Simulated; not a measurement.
# Dy2FeIr6, a composed functional: a self-consistent calculation at fixed positions

Program: an electronic-structure code (development build), plane waves with its own PAW datasets. The cell is a known structure type with other elements put in, at an estimated volume. It was generated, and needn't be a real material.

## Input

Lengths are in Å, energies in eV and positions fractional. Keys for the starting density, mixing and convergence are left out.

```yaml
crystal:
  lattice:
    - [3.561572, 6.168819, 0.0]
    - [-3.561572, 6.168819, 0.0]
    - [0.0, 0.0, 3.633346]
  atoms:
    - { symbol: Dy, position: [0.3333, 0.3334, 0.0] }
    - { symbol: Dy, position: [0.6667, 0.6666, 0.0] }
    - { symbol: Fe, position: [0.0, 0.0, 0.5] }
    - { symbol: Ir, position: [0.599, 0.401, 0.5] }
    - { symbol: Ir, position: [0.401, 0.0, 0.5] }
    - { symbol: Ir, position: [0.0, 0.599, 0.5] }
    - { symbol: Ir, position: [0.24, 0.76, 0.0] }
    - { symbol: Ir, position: [0.76, 0.0, 0.0] }
    - { symbol: Ir, position: [0.0, 0.24, 0.0] }
kpoints:
  mp_grid: { grid: [3, 3, 5], shift: [0.0, 0.0, 0.0] }
magnetization:
  spin_polarized: false
scf:
  occupations: { method: fermi_dirac }
  lower_state_search: "off"
hamiltonian:
  pseudopotentials: { kind: paw }
  xc: { exchange: { slater: 0.48, pbe: 0.52 }, correlation: lda }
basis:
  ecutwfc: 420
```

## Result

- Free energy: -96648.7806 eV per cell, -10738.7534 eV per atom (its zero depends on the PAW datasets)
- Energy extrapolated to zero smearing: -96647.9986 eV per cell
- Valence electrons: 158
- k-points at the start of the run: 12
- Spin: not polarised

Electrons near each atom are the smooth valence density's integral over a sphere (radii in Å: Dy 1.40, Fe 1.40, Ir 1.40). The spheres may overlap, only waves up to 11 Å⁻¹ are summed, and the values aren't ionic charges.

| Atom | Electrons |
|---|---|
| Dy 1 | 18.30 |
| Dy 2 | 18.30 |
| Fe 3 | 16.09 |
| Ir 4 | 15.78 |
| Ir 5 | 15.78 |
| Ir 6 | 15.78 |
| Ir 7 | 15.84 |
| Ir 8 | 15.84 |
| Ir 9 | 15.84 |

Long-wave Fourier components of the smooth valence density, as its integral over the cell times exp(-iG·r), in electrons:

| h k l | d, Å | Re | Im |
|---|---|---|---|
| 0 1 0 | 6.169 | 4.42 | 0.00 |
| 1 0 0 | 6.169 | 4.44 | 0.00 |
| 1 1 0 | 6.169 | 4.44 | 0.00 |
| 0 0 1 | 3.633 | 16.0 | 0.00 |
| 1 -1 0 | 3.562 | 15.8 | -2.80 |
| 1 2 0 | 3.562 | 15.8 | -2.80 |
| 2 1 0 | 3.562 | 15.8 | 2.80 |
| 0 1 1 | 3.131 | -6.64 | 0.00 |
| 0 1 -1 | 3.131 | -6.64 | 0.00 |
| 1 0 1 | 3.131 | -6.63 | 0.00 |
| 1 0 -1 | 3.131 | -6.63 | 0.00 |
| 1 1 1 | 3.131 | -6.63 | 0.00 |
| 1 1 -1 | 3.131 | -6.63 | 0.00 |
| 0 2 0 | 3.084 | 5.47 | 0.00 |

This state isn't known to be the ground state.
